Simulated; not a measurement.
# Pt6O8, r2SCAN: a self-consistent calculation at fixed positions

Program: an electronic-structure code (development build), plane waves with its own PAW datasets. The cell matches entry 1008965 of the Crystallography Open Database, at 1.009 times its volume per atom.

## Input

Lengths are in Å, energies in eV and positions fractional. Keys for the starting density, mixing and convergence are left out.

```yaml
crystal:
  lattice:
    - [5.60114, 0.0, 0.0]
    - [0.0, 5.60114, 0.0]
    - [0.0, 0.0, 5.60114]
  atoms:
    - { symbol: Pt, position: [0.25, 0.0, 0.5] }
    - { symbol: Pt, position: [0.5, 0.75, 0.0] }
    - { symbol: Pt, position: [0.75, 0.0, 0.5] }
    - { symbol: Pt, position: [0.5, 0.25, 0.0] }
    - { symbol: Pt, position: [0.0, 0.5, 0.75] }
    - { symbol: Pt, position: [0.0, 0.5, 0.25] }
    - { symbol: O, position: [0.25, 0.25, 0.25] }
    - { symbol: O, position: [0.25, 0.75, 0.75] }
    - { symbol: O, position: [0.75, 0.75, 0.25] }
    - { symbol: O, position: [0.75, 0.25, 0.75] }
    - { symbol: O, position: [0.75, 0.75, 0.75] }
    - { symbol: O, position: [0.75, 0.25, 0.25] }
    - { symbol: O, position: [0.25, 0.25, 0.75] }
    - { symbol: O, position: [0.25, 0.75, 0.25] }
kpoints:
  mp_grid: { grid: [3, 3, 3], shift: [0.0, 0.0, 0.0] }
magnetization:
  spin_polarized: false
scf:
  occupations: { method: fermi_dirac }
  lower_state_search: "off"
hamiltonian:
  pseudopotentials: { kind: paw }
  xc: r2scan
basis:
  ecutwfc: 500
```

## Result

- Free energy: -79756.9645 eV per cell, -5696.9260 eV per atom (its zero depends on the PAW datasets)
- Energy extrapolated to zero smearing: -79756.8133 eV per cell
- Valence electrons: 156
- k-points at the start of the run: 4
- Spin: not polarised

Electrons near each atom are the smooth valence density's integral over a sphere (radii in Å: Pt 1.40, O 0.95). The spheres may overlap, only waves up to 11 Å⁻¹ are summed, and the values aren't ionic charges.

| Atom | Electrons |
|---|---|
| Pt 1 | 17.37 |
| Pt 2 | 17.37 |
| Pt 3 | 17.37 |
| Pt 4 | 17.37 |
| Pt 5 | 17.37 |
| Pt 6 | 17.37 |
| O 7 | 5.77 |
| O 8 | 5.77 |
| O 9 | 5.77 |
| O 10 | 5.77 |
| O 11 | 5.77 |
| O 12 | 5.77 |
| O 13 | 5.77 |
| O 14 | 5.77 |

Long-wave Fourier components of the smooth valence density, as its integral over the cell times exp(-iG·r), in electrons:

| h k l | d, Å | Re | Im |
|---|---|---|---|
| 0 1 1 | 3.961 | -26.1 | 0.00 |
| 0 1 -1 | 3.961 | -26.1 | 0.00 |
| 1 0 1 | 3.961 | -26.1 | 0.00 |
| 1 0 -1 | 3.961 | -26.1 | 0.00 |
| 1 1 0 | 3.961 | -26.1 | 0.00 |
| 1 -1 0 | 3.961 | -26.1 | 0.00 |
| 0 0 2 | 2.801 | -12.8 | 0.00 |
| 0 2 0 | 2.801 | -12.8 | 0.00 |
| 2 0 0 | 2.801 | -12.8 | 0.00 |
| 0 1 2 | 2.505 | 35.5 | 0.00 |
| 0 1 -2 | 2.505 | 35.5 | 0.00 |
| 0 2 1 | 2.505 | -35.5 | 0.00 |
| 0 2 -1 | 2.505 | -35.5 | 0.00 |
| 1 0 2 | 2.505 | -35.5 | 0.00 |

This state isn't known to be the ground state.
